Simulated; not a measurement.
# Br4IrRe, r2SCAN0: a self-consistent calculation at fixed positions

Program: an electronic-structure code (development build), plane waves with its own PAW datasets. The cell is a crystal's, with a point defect. It was generated, and needn't be a real material.

## Input

Lengths are in Å, energies in eV and positions fractional. Keys for the starting density, mixing and convergence are left out.

```yaml
crystal:
  lattice:
    - [4.263833, 4.502268, -0.058961]
    - [4.233348, -4.473237, -0.011082]
    - [0.031448, 0.020472, -3.83034]
  atoms:
    - { symbol: Br, position: [0.160694, 0.799247, 0.546747] }
    - { symbol: Br, position: [0.847808, 0.220842, 0.507354] }
    - { symbol: Ir, position: [0.978377, 0.038977, 0.973499] }
    - { symbol: Br, position: [0.283822, 0.305226, 0.004129] }
    - { symbol: Br, position: [0.714933, 0.720727, 0.988458] }
    - { symbol: Re, position: [0.477616, 0.484037, 0.596959] }
kpoints:
  mp_grid: { grid: [2, 2, 3], shift: [0, 0, 0] }
magnetization:
  spin_polarized: false
scf:
  occupations: { method: fermi_dirac, width: 0.0494 }
hamiltonian:
  pseudopotentials: { kind: paw }
  xc: r2scan0
basis:
  ecutwfc: 500
```

## Result

The hybrid ran on the mesh above. Its free energy and density were then corrected to a 3×3×5 mesh, by adding the change that an r2SCAN run showed between the two meshes.

- Free energy: -33986.6983 eV per cell, -5664.4497 eV per atom (its zero depends on the PAW datasets)
- Valence electrons: 60
- k-points at the start of the run: 8
- Spin: not polarised

Electrons near each atom are the smooth valence density's integral over a sphere (radii in Å: Br 1.40, Ir 1.40, Re 1.40). The spheres may overlap, only waves up to 11 Å⁻¹ are summed, and the values aren't ionic charges.

| Atom | Electrons |
|---|---|
| Br 1 | 6.14 |
| Br 2 | 6.37 |
| Ir 3 | 16.14 |
| Br 4 | 6.54 |
| Br 5 | 6.24 |
| Re 6 | 13.57 |

Long-wave Fourier components of the smooth valence density, as its integral over the cell times exp(-iG·r), in electrons:

| h k l | d, Å | Re | Im |
|---|---|---|---|
| 1 0 0 | 6.191 | 5.77 | 0.02 |
| 0 1 0 | 6.149 | 1.41 | -4.70 |
| 1 -1 0 | 4.487 | 26.2 | 5.85 |
| 1 1 0 | 4.248 | 23.6 | 1.08 |
| 0 0 1 | 3.830 | 3.77 | 9.40 |
| 1 0 1 | 3.285 | 13.6 | -0.24 |
| 0 1 1 | 3.258 | 14.1 | -4.56 |
| 0 1 -1 | 3.244 | 14.3 | 1.61 |
| 1 0 -1 | 3.229 | 11.8 | 5.20 |
| 2 0 0 | 3.095 | 10.5 | 5.25 |
| 0 2 0 | 3.075 | 7.25 | -1.63 |
| 1 -1 1 | 2.929 | 11.0 | 9.57 |
| 1 -1 -1 | 2.898 | 11.4 | -1.87 |
| 1 1 1 | 2.868 | -7.01 | 4.93 |

This state isn't known to be the ground state.
